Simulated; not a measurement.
# Cu3SbS4, LDA: a self-consistent calculation at fixed positions

Program: an electronic-structure code (development build), plane waves with its own PAW datasets. The cell is a known structure type with other elements put in, then strained and with its atoms displaced. It was generated, and needn't be a real material.

## Input

Lengths are in Å, energies in eV and positions fractional. Keys for the starting density, mixing and convergence are left out.

```yaml
crystal:
  lattice:
    - [0.057539, 5.375831, -0.029123]
    - [5.418489, 0.057539, -0.020523]
    - [2.758461, 2.7457, -5.499853]
  atoms:
    - { symbol: Cu, position: [0.486637, 0.488806, 0.987609], spin: 1, spin_axis: [0.48962, 0.25451, 0.83396] }
    - { symbol: Sb, position: [0.987629, 0.009054, 0.003625] }
    - { symbol: S, position: [0.617341, 0.654691, 0.248169] }
    - { symbol: S, position: [0.389344, 0.874204, 0.711324] }
    - { symbol: S, position: [0.106397, 0.121947, 0.26581] }
    - { symbol: S, position: [0.875186, 0.370542, 0.731233] }
    - { symbol: Cu, position: [0.765637, 0.250622, 0.489944], spin: 1, spin_axis: [-0.54703, -0.4941, 0.67574] }
    - { symbol: Cu, position: [0.226382, 0.78442, 0.501645], spin: 1, spin_axis: [0.86373, -0.02606, -0.50329] }
kpoints:
  mp_grid: { grid: [4, 4, 4], shift: [0.5, 0.0, 0.0] }
magnetization:
  noncollinear: true
  spin_orbit: false
scf:
  occupations: { method: methfessel_paxton, width: 0.0211 }
hamiltonian:
  pseudopotentials: { kind: paw }
  xc: lda
basis:
  ecutwfc: 420
```

## Result

- Free energy: -29482.2419 eV per cell, -3685.2802 eV per atom (its zero depends on the PAW datasets)
- Energy extrapolated to zero smearing: -29482.2419 eV per cell
- Valence electrons: 96
- k-points at the start of the run: 64
- Spin: spinor wavefunctions, with every site's spin moment under 0.01 μB

Electrons near each atom are the smooth valence density's integral over a sphere (radii in Å: Cu 1.40, Sb 1.40, S 1.32). The spheres may overlap, only waves up to 11 Å⁻¹ are summed, and the values aren't ionic charges.

| Atom | Electrons |
|---|---|
| Cu 1 | 18.51 |
| Sb 2 | 13.31 |
| S 3 | 5.40 |
| S 4 | 5.39 |
| S 5 | 5.56 |
| S 6 | 5.44 |
| Cu 7 | 18.81 |
| Cu 8 | 18.93 |

Long-wave Fourier components of the smooth valence density, as its integral over the cell times exp(-iG·r), in electrons:

| h k l | d, Å | Re | Im |
|---|---|---|---|
| 0 0 1 | 5.475 | -7.14 | 0.03 |
| 0 1 1 | 4.870 | -9.92 | -3.71 |
| 1 0 1 | 4.845 | -8.00 | -1.99 |
| 0 1 0 | 4.841 | -0.88 | -1.72 |
| 1 0 0 | 4.805 | -1.16 | 0.11 |
| 1 1 1 | 3.857 | -6.04 | 6.99 |
| 1 -1 0 | 3.776 | -4.70 | -0.96 |
| 1 1 2 | 3.172 | 51.8 | 14.4 |
| 1 1 0 | 3.134 | 53.1 | -11.1 |
| 1 -1 1 | 3.111 | 53.7 | -3.87 |
| 1 -1 -1 | 3.105 | 52.2 | 14.2 |
| 0 1 2 | 3.037 | 0.32 | -4.73 |
| 1 0 2 | 3.034 | -4.10 | -2.63 |
| 0 1 -1 | 3.017 | -8.79 | 0.50 |

This state isn't known to be the ground state.
